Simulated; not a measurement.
# V2Co4, a composed functional: a self-consistent calculation at fixed positions

Program: an electronic-structure code (development build), plane waves with its own PAW datasets. The cell is a known structure type with other elements put in, then strained and with its atoms displaced. It was generated, and needn't be a real material.

## Input

Lengths are in Å, energies in eV and positions fractional. Keys for the starting density, mixing and convergence are left out.

```yaml
crystal:
  lattice:
    - [0.000723, 3.331208, 3.22499]
    - [3.323734, -0.058671, 3.284385]
    - [3.240715, 3.307584, 0.024348]
  atoms:
    - { symbol: V, position: [0.982422, 0.005035, 0.008256] }
    - { symbol: V, position: [0.257211, 0.229649, 0.251083] }
    - { symbol: Co, position: [0.632463, 0.619229, 0.621033] }
    - { symbol: Co, position: [0.131293, 0.627223, 0.61652] }
    - { symbol: Co, position: [0.630119, 0.629496, 0.122623] }
    - { symbol: Co, position: [0.62167, 0.13185, 0.626965] }
kpoints:
  mp_grid: { grid: [5, 5, 5], shift: [0.0, 0.0, 0.0] }
magnetization:
  spin_polarized: false
scf:
  occupations: { method: tetrahedron }
  lower_state_search: "off"
hamiltonian:
  pseudopotentials: { kind: paw }
  xc:
    exchange: { pbe: { weight: 1.0, kappa: 0.719, mu: 0.1834 } }
    correlation: pbe
basis:
  ecutwfc: 420
```

## Result

- Free energy: -26246.6678 eV per cell, -4374.4446 eV per atom (its zero depends on the PAW datasets)
- Valence electrons: 94
- k-points at the start of the run: 63
- Spin: not polarised

Electrons near each atom are the smooth valence density's integral over a sphere (radii in Å: V 1.40, Co 1.39). The spheres may overlap, only waves up to 11 Å⁻¹ are summed, and the values aren't ionic charges.

| Atom | Electrons |
|---|---|
| V 1 | 12.17 |
| V 2 | 12.18 |
| Co 3 | 17.18 |
| Co 4 | 17.19 |
| Co 5 | 17.23 |
| Co 6 | 17.15 |

Long-wave Fourier components of the smooth valence density, as its integral over the cell times exp(-iG·r), in electrons:

| h k l | d, Å | Re | Im |
|---|---|---|---|
| 0 1 0 | 3.877 | -9.25 | 9.53 |
| 1 1 1 | 3.787 | -11.8 | -8.91 |
| 1 0 0 | 3.783 | -10.4 | 11.4 |
| 0 0 1 | 3.748 | -10.6 | 9.06 |
| 1 0 1 | 3.348 | -0.14 | 1.01 |
| 0 1 1 | 3.280 | 2.27 | -1.82 |
| 1 1 0 | 3.242 | 0.06 | -0.03 |
| 1 -1 0 | 2.372 | 13.3 | -1.58 |
| 0 1 -1 | 2.341 | 13.3 | 1.23 |
| 1 2 1 | 2.336 | 13.2 | 0.67 |
| 2 1 1 | 2.317 | 13.1 | 0.91 |
| 1 1 2 | 2.315 | 13.1 | 0.27 |
| 1 0 -1 | 2.277 | 12.9 | 1.88 |
| 1 -1 1 | 2.034 | 19.4 | -17.8 |

This state isn't known to be the ground state.
